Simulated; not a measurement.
# Tb2N4, PBE +U: a self-consistent calculation at fixed positions

Program: an electronic-structure code (development build), plane waves with its own PAW datasets. The cell is a known structure type with other elements put in, at an estimated volume. It was generated, and needn't be a real material.

## Input

Lengths are in Å, energies in eV and positions fractional. Keys for the starting density, mixing and convergence are left out.

```yaml
crystal:
  lattice:
    - [2.781756, 5.563512, 2.781756]
    - [2.781756, 0.0, 2.781756]
    - [-2.781756, 0.0, 2.781756]
  atoms:
    - { symbol: Tb, position: [0.0, 0.0, 0.0], spin: 6.0 }
    - { symbol: Tb, position: [0.5, 0.0, 0.5], spin: 6.0 }
    - { symbol: "N", position: [0.25, 0.25, 0.0] }
    - { symbol: "N", position: [0.75, 0.25, 0.5] }
    - { symbol: "N", position: [0.25, 0.75, 0.5] }
    - { symbol: "N", position: [0.75, 0.75, 0.0] }
kpoints:
  mp_grid: { grid: [3, 6, 5], shift: [0.0, 0.0, 0.0] }
magnetization:
  spin_polarized: true
scf:
  occupations: { method: fermi_dirac }
hamiltonian:
  pseudopotentials: { kind: paw }
  xc: pbe
  hubbard:
    sites: [{ species: Tb, l: f, u_eff: 4.72 }]
    projectors: all-electron-ortho-atomic
basis:
  ecutwfc: 420
```

## Result

- Free energy: -21420.7300 eV per cell, -3570.1217 eV per atom (its zero depends on the PAW datasets)
- Energy extrapolated to zero smearing: -21420.6388 eV per cell
- Valence electrons: 58
- k-points at the start of the run: 46 (the crystal's symmetry wasn't imposed)
- Spin: collinear
- Total spin moment of the cell: about 8.4 μB

Electrons near each atom are the smooth valence density's integral over a sphere (radii in Å: Tb 1.40, N 1.02). The spheres may overlap, only waves up to 11 Å⁻¹ are summed, and the values aren't ionic charges. The spin moments are the program's own, from other spheres that don't overlap.

| Atom | Electrons | Spin moment, μB |
|---|---|---|
| Tb 1 | 16.82 | 5.99 |
| Tb 2 | 16.85 | 5.88 |
| N 3 | 4.57 | -0.87 |
| N 4 | 4.57 | -0.82 |
| N 5 | 4.57 | -0.82 |
| N 6 | 4.57 | -0.87 |

Long-wave Fourier components of the smooth valence density, as its integral over the cell times exp(-iG·r), in electrons:

| h k l | d, Å | Re | Im |
|---|---|---|---|
| 1 0 0 | 5.564 | -0.02 | 0.00 |
| 0 0 1 | 3.934 | -0.03 | 0.00 |
| 1 1 0 | 3.934 | -0.04 | 0.00 |
| 0 1 0 | 3.212 | 24.2 | 0.00 |
| 1 0 1 | 3.212 | 24.1 | 0.00 |
| 1 0 -1 | 3.212 | 24.1 | 0.00 |
| 2 1 0 | 3.212 | 24.2 | 0.00 |
| 1 1 1 | 2.782 | 8.96 | 0.00 |
| 1 1 -1 | 2.782 | 8.96 | 0.00 |
| 2 0 0 | 2.782 | 8.96 | 0.00 |
| 0 1 1 | 2.488 | -0.03 | 0.00 |
| 0 1 -1 | 2.488 | -0.03 | 0.00 |
| 2 1 1 | 2.488 | -0.03 | 0.00 |
| 2 1 -1 | 2.488 | -0.03 | 0.00 |

A later search on this cell and these settings reached a state 3.6 meV per atom lower, so the state above isn't the ground state. An open f shell has many self-consistent states, and a run often ends in a higher one.
